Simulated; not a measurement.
# N2F6H6Ga2, PBE: a self-consistent calculation at fixed positions

Program: an electronic-structure code (development build), plane waves with its own PAW datasets. The cell is a slab in vacuum. It was generated, and needn't be a real material.

## Input

Lengths are in Å, energies in eV and positions fractional. Keys for the starting density, mixing and convergence are left out.

```yaml
crystal:
  lattice:
    - [5.415572, 0.0, 0.0]
    - [-0.006534, -5.317225, 0.0]
    - [0.0, 0.0, 16.785613]
  atoms:
    - { symbol: "N", position: [0.046153, 0.766736, 0.172156] }
    - { symbol: "N", position: [0.546129, 0.227818, 0.1733] }
    - { symbol: F, position: [0.545371, 0.722874, 0.240491] }
    - { symbol: F, position: [0.047637, 0.274156, 0.240937] }
    - { symbol: F, position: [0.294172, 0.497237, 0.065173] }
    - { symbol: F, position: [0.798656, 0.504575, 0.064624] }
    - { symbol: H, position: [0.207429, 0.71646, 0.198308] }
    - { symbol: H, position: [0.385873, 0.282418, 0.19807] }
    - { symbol: H, position: [0.707129, 0.278911, 0.198625] }
    - { symbol: H, position: [0.887182, 0.718039, 0.19813] }
    - { symbol: Ga, position: [0.044307, 0.745157, 0.061961] }
    - { symbol: Ga, position: [0.54748, 0.254261, 0.061843] }
    - { symbol: H, position: [0.046759, 0.935282, 0.187495] }
    - { symbol: H, position: [0.545356, 0.062322, 0.187509] }
    - { symbol: F, position: [0.297228, 0.998144, 0.053242] }
    - { symbol: F, position: [0.79729, 0.996774, 0.051105] }
kpoints:
  mp_grid: { grid: [4, 4, 1], shift: [0.5, 0.0, 0.0] }
magnetization:
  spin_polarized: false
scf:
  occupations: { method: fermi_dirac }
  lower_state_search: "off"
hamiltonian:
  pseudopotentials: { kind: paw }
  xc: pbe
basis:
  ecutwfc: 420
```

## Result

- Free energy: -13280.8092 eV per cell, -830.0506 eV per atom (its zero depends on the PAW datasets)
- Energy extrapolated to zero smearing: -13280.7242 eV per cell
- Valence electrons: 84
- k-points at the start of the run: 8
- Spin: not polarised

Electrons near each atom are the smooth valence density's integral over a sphere (radii in Å: N 1.02, F 0.96, H 0.66, Ga 1.40). The spheres may overlap, only waves up to 11 Å⁻¹ are summed, and the values aren't ionic charges.

| Atom | Electrons |
|---|---|
| N 1 | 5.72 |
| N 2 | 5.72 |
| F 3 | 6.58 |
| F 4 | 6.58 |
| F 5 | 6.75 |
| F 6 | 6.76 |
| H 7 | 0.94 |
| H 8 | 0.96 |
| H 9 | 0.95 |
| H 10 | 0.97 |
| Ga 11 | 13.13 |
| Ga 12 | 12.93 |
| H 13 | 1.14 |
| H 14 | 1.19 |
| F 15 | 6.74 |
| F 16 | 6.74 |

Long-wave Fourier components of the smooth valence density, as its integral over the cell times exp(-iG·r), in electrons:

| h k l | d, Å | Re | Im |
|---|---|---|---|
| 0 0 1 | 16.786 | 56.6 | -48.0 |
| 0 0 2 | 8.393 | 13.9 | -48.0 |
| 0 0 3 | 5.595 | 5.17 | -27.4 |
| 1 0 0 | 5.416 | 0.21 | 0.05 |
| 0 1 0 | 5.317 | -0.82 | 0.29 |
| 1 0 1 | 5.154 | 0.09 | 0.13 |
| 1 0 -1 | 5.154 | 0.38 | 0.19 |
| 0 1 1 | 5.069 | 0.68 | 1.98 |
| 0 1 -1 | 5.069 | 0.49 | -1.35 |
| 1 0 2 | 4.551 | 0.17 | 0.18 |
| 1 0 -2 | 4.551 | 0.34 | 0.45 |
| 0 1 2 | 4.492 | 2.25 | 0.95 |
| 0 1 -2 | 4.492 | 1.70 | -0.44 |
| 0 0 4 | 4.196 | 12.5 | -30.4 |

This state isn't known to be the ground state.
